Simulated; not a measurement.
# Tm2Cs2S6Zn2, PBE: a self-consistent calculation at fixed positions

Program: an electronic-structure code (development build), plane waves with its own PAW datasets. The cell is a known structure type with other elements put in, then strained and with its atoms displaced. It was generated, and needn't be a real material.

## Input

Lengths are in Å, energies in eV and positions fractional. Keys for the starting density, mixing and convergence are left out.

```yaml
crystal:
  lattice:
    - [3.880865, 0.089336, -0.023058]
    - [1.768192, -7.448998, 0.067225]
    - [0.06078, 0.107673, -10.18525]
  atoms:
    - { symbol: Tm, position: [0.986543, 0.994553, 0.986378] }
    - { symbol: Tm, position: [0.04852, 0.988276, 0.508844] }
    - { symbol: Cs, position: [0.764801, 0.502806, 0.742794] }
    - { symbol: Cs, position: [0.275856, 0.479098, 0.256455] }
    - { symbol: S, position: [0.347246, 0.243921, 0.947629] }
    - { symbol: S, position: [0.64352, 0.762138, 0.441057] }
    - { symbol: S, position: [0.611943, 0.760427, 0.054816] }
    - { symbol: S, position: [0.394907, 0.245191, 0.553447] }
    - { symbol: S, position: [0.051236, 0.888333, 0.751681] }
    - { symbol: S, position: [0.919748, 0.099509, 0.246573] }
    - { symbol: Zn, position: [0.452082, 0.086749, 0.751361] }
    - { symbol: Zn, position: [0.546143, 0.910144, 0.2481] }
kpoints:
  mp_grid: { grid: [5, 3, 2], shift: [0.0, 0.0, 0.5] }
magnetization:
  spin_polarized: false
scf:
  occupations: { method: fermi_dirac }
  lower_state_search: "off"
hamiltonian:
  pseudopotentials: { kind: paw }
  xc: pbe
basis:
  ecutwfc: 420
```

## Result

- Free energy: -49230.3035 eV per cell, -4102.5253 eV per atom (its zero depends on the PAW datasets)
- Energy extrapolated to zero smearing: -49229.8722 eV per cell
- Valence electrons: 124
- k-points at the start of the run: 15
- Spin: not polarised

Electrons near each atom are the smooth valence density's integral over a sphere (radii in Å: Tm 1.40, Cs 1.40, S 1.32, Zn 1.40). The spheres may overlap, only waves up to 11 Å⁻¹ are summed, and the values aren't ionic charges.

| Atom | Electrons |
|---|---|
| Tm 1 | 20.96 |
| Tm 2 | 20.93 |
| Cs 3 | 6.74 |
| Cs 4 | 6.72 |
| S 5 | 5.36 |
| S 6 | 5.42 |
| S 7 | 5.38 |
| S 8 | 5.35 |
| S 9 | 5.51 |
| S 10 | 5.40 |
| Zn 11 | 11.49 |
| Zn 12 | 11.62 |

Long-wave Fourier components of the smooth valence density, as its integral over the cell times exp(-iG·r), in electrons:

| h k l | d, Å | Re | Im |
|---|---|---|---|
| 0 0 1 | 10.183 | -0.25 | 2.81 |
| 0 1 0 | 7.487 | 56.2 | 1.92 |
| 0 1 -1 | 6.092 | -9.99 | -3.27 |
| 0 1 1 | 5.973 | 11.7 | 1.80 |
| 0 0 2 | 5.091 | 11.5 | 1.07 |
| 0 1 -2 | 4.251 | 24.1 | 0.81 |
| 0 1 2 | 4.170 | 23.8 | 2.95 |
| 1 0 0 | 3.796 | 12.8 | -3.25 |
| 0 2 0 | 3.743 | 38.9 | 5.56 |
| 1 1 0 | 3.713 | 12.2 | -1.19 |
| 1 0 1 | 3.576 | 4.44 | 9.34 |
| 1 0 -1 | 3.538 | -2.76 | 1.71 |
| 0 2 -1 | 3.537 | -11.3 | -4.02 |
| 1 1 1 | 3.494 | -1.35 | 6.38 |

This state isn't known to be the ground state.
